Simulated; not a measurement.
# O8Ag2La2Ti2, PBE: a self-consistent calculation at fixed positions

Program: an electronic-structure code (development build), plane waves with its own PAW datasets. The cell is disordered. It was generated, and needn't be a real material.

## Input

Lengths are in Å, energies in eV and positions fractional. Keys for the starting density, mixing and convergence are left out.

```yaml
crystal:
  lattice:
    - [6.355552, -0.79196, -1.294986]
    - [-0.020713, 4.876282, -0.58972]
    - [0.097099, 0.212026, 6.451684]
  atoms:
    - { symbol: O, position: [0.231337, 0.733275, 0.878809] }
    - { symbol: O, position: [0.068943, 0.725316, 0.509442] }
    - { symbol: O, position: [0.040759, 0.086472, 0.350979] }
    - { symbol: O, position: [0.328107, 0.771857, 0.477982] }
    - { symbol: Ag, position: [0.579331, 0.66504, 0.904967] }
    - { symbol: Ag, position: [0.546436, 0.906836, 0.279715] }
    - { symbol: La, position: [0.272968, 0.351106, 0.129937] }
    - { symbol: La, position: [0.851685, 0.051425, 0.703478] }
    - { symbol: Ti, position: [0.799408, 0.339295, 0.173122] }
    - { symbol: Ti, position: [0.257142, 0.370924, 0.616879] }
    - { symbol: O, position: [0.968875, 0.957432, 0.092395] }
    - { symbol: O, position: [0.39203, 0.976658, 0.713941] }
    - { symbol: O, position: [0.97312, 0.648648, 0.950789] }
    - { symbol: O, position: [0.869856, 0.792531, 0.312625] }
kpoints:
  mp_grid: { grid: [3, 4, 3], shift: [0.5, 0.0, 0.5] }
magnetization:
  spin_polarized: false
scf:
  occupations: { method: fermi_dirac }
  lower_state_search: "off"
hamiltonian:
  pseudopotentials: { kind: paw }
  xc: pbe
basis:
  ecutwfc: 420
```

## Result

- Free energy: -37200.9372 eV per cell, -2657.2098 eV per atom (its zero depends on the PAW datasets)
- Energy extrapolated to zero smearing: -37200.7577 eV per cell
- Valence electrons: 132
- k-points at the start of the run: 19
- Spin: not polarised

Electrons near each atom are the smooth valence density's integral over a sphere (radii in Å: O 0.95, Ag 1.40, La 1.40, Ti 1.40). The spheres may overlap, only waves up to 11 Å⁻¹ are summed, and the values aren't ionic charges.

| Atom | Electrons |
|---|---|
| O 1 | 5.44 |
| O 2 | 5.46 |
| O 3 | 5.59 |
| O 4 | 5.50 |
| Ag 5 | 18.19 |
| Ag 6 | 18.25 |
| La 7 | 8.27 |
| La 8 | 8.19 |
| Ti 9 | 10.68 |
| Ti 10 | 10.74 |
| O 11 | 5.55 |
| O 12 | 5.44 |
| O 13 | 5.46 |
| O 14 | 5.52 |

Long-wave Fourier components of the smooth valence density, as its integral over the cell times exp(-iG·r), in electrons:

| h k l | d, Å | Re | Im |
|---|---|---|---|
| 1 0 0 | 6.372 | -6.05 | -0.67 |
| 0 0 1 | 6.304 | 7.75 | -9.65 |
| 1 0 -1 | 5.004 | -18.5 | 17.7 |
| 0 1 0 | 4.858 | 8.50 | 24.2 |
| 1 -1 0 | 4.107 | 3.77 | 20.6 |
| 1 0 1 | 4.095 | 8.73 | 11.7 |
| 0 1 -1 | 4.068 | -8.59 | 18.3 |
| 0 1 1 | 3.660 | -17.6 | -6.59 |
| 1 1 0 | 3.658 | -4.68 | -6.43 |
| 1 -1 -1 | 3.499 | 6.62 | -9.37 |
| 1 1 -1 | 3.473 | 6.67 | -18.6 |
| 1 -1 1 | 3.387 | 9.26 | 4.87 |
| 2 0 0 | 3.186 | 8.11 | 1.11 |
| 0 0 2 | 3.152 | -8.86 | 5.81 |

This state isn't known to be the ground state.
